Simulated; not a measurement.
# Ga2Na2P4Rb4, r2SCAN: a self-consistent calculation at fixed positions

Program: an electronic-structure code (development build), plane waves with its own PAW datasets. The cell is a known structure type with other elements put in, at an estimated volume, with no exact symmetry. It was generated, and needn't be a real material.

## Input

Lengths are in Å, energies in eV and positions fractional. Keys for the starting density, mixing and convergence are left out.

```yaml
crystal:
  lattice:
    - [-0.06688863, -0.00589835, 6.72646852]
    - [6.88266514, -0.03266752, -0.06910341]
    - [3.43898656, 7.4488457, -3.4044616]
  atoms:
    - { symbol: Ga, position: [0.772646, 0.496763, 0.997115] }
    - { symbol: Ga, position: [0.28111, 0.517141, 0.023667] }
    - { symbol: Na, position: [0.243013, 0.964408, 0.962962] }
    - { symbol: Na, position: [0.718948, 0.972584, 0.997194] }
    - { symbol: P, position: [0.601147, 0.587404, 0.183181] }
    - { symbol: P, position: [0.435016, 0.403408, 0.806217] }
    - { symbol: P, position: [0.909306, 0.777291, 0.81969] }
    - { symbol: P, position: [0.054609, 0.19942, 0.196783] }
    - { symbol: Rb, position: [0.805876, 0.423921, 0.678587] }
    - { symbol: Rb, position: [0.15353, 0.579221, 0.336292] }
    - { symbol: Rb, position: [0.693421, 0.055863, 0.358266] }
    - { symbol: Rb, position: [0.319945, 0.960653, 0.649297] }
kpoints:
  mp_grid: { grid: [3, 3, 3], shift: [0.5, 0.0, 0.0] }
magnetization:
  spin_polarized: false
scf:
  occupations: { method: fermi_dirac }
  lower_state_search: "off"
hamiltonian:
  pseudopotentials: { kind: paw }
  xc: r2scan
basis:
  ecutwfc: 500
```

## Result

- Free energy: -26711.6851 eV per cell, -2225.9738 eV per atom (its zero depends on the PAW datasets)
- Energy extrapolated to zero smearing: -26711.6848 eV per cell
- Valence electrons: 100
- k-points at the start of the run: 14
- Spin: not polarised

Electrons near each atom are the smooth valence density's integral over a sphere (radii in Å: Ga 1.40, Na 1.40, P 1.39, Rb 1.40). The spheres may overlap, only waves up to 11 Å⁻¹ are summed, and the values aren't ionic charges.

| Atom | Electrons |
|---|---|
| Ga 1 | 12.11 |
| Ga 2 | 11.94 |
| Na 3 | 8.30 |
| Na 4 | 8.32 |
| P 5 | 4.53 |
| P 6 | 4.34 |
| P 7 | 4.47 |
| P 8 | 4.36 |
| Rb 9 | 7.51 |
| Rb 10 | 7.48 |
| Rb 11 | 7.48 |
| Rb 12 | 7.48 |

Long-wave Fourier components of the smooth valence density, as its integral over the cell times exp(-iG·r), in electrons:

| h k l | d, Å | Re | Im |
|---|---|---|---|
| 0 0 1 | 7.462 | 30.7 | 1.01 |
| 0 1 0 | 6.272 | -11.4 | 3.49 |
| 0 1 1 | 6.226 | -12.6 | 7.67 |
| 1 0 -1 | 6.136 | -1.13 | 3.44 |
| 1 0 0 | 6.127 | -0.54 | 2.66 |
| 1 -1 -1 | 4.859 | -11.0 | -0.23 |
| 1 1 0 | 4.762 | 1.88 | -0.99 |
| 1 -1 0 | 4.082 | -8.62 | -1.79 |
| 1 -1 -2 | 4.062 | 1.26 | 4.52 |
| 0 1 -1 | 4.050 | -8.63 | 1.58 |
| 1 1 -1 | 4.029 | -9.11 | -1.05 |
| 0 1 2 | 4.013 | -4.42 | 10.3 |
| 1 0 -2 | 4.003 | -1.44 | -2.69 |
| 1 1 1 | 4.000 | 13.4 | -1.59 |

This state isn't known to be the ground state.
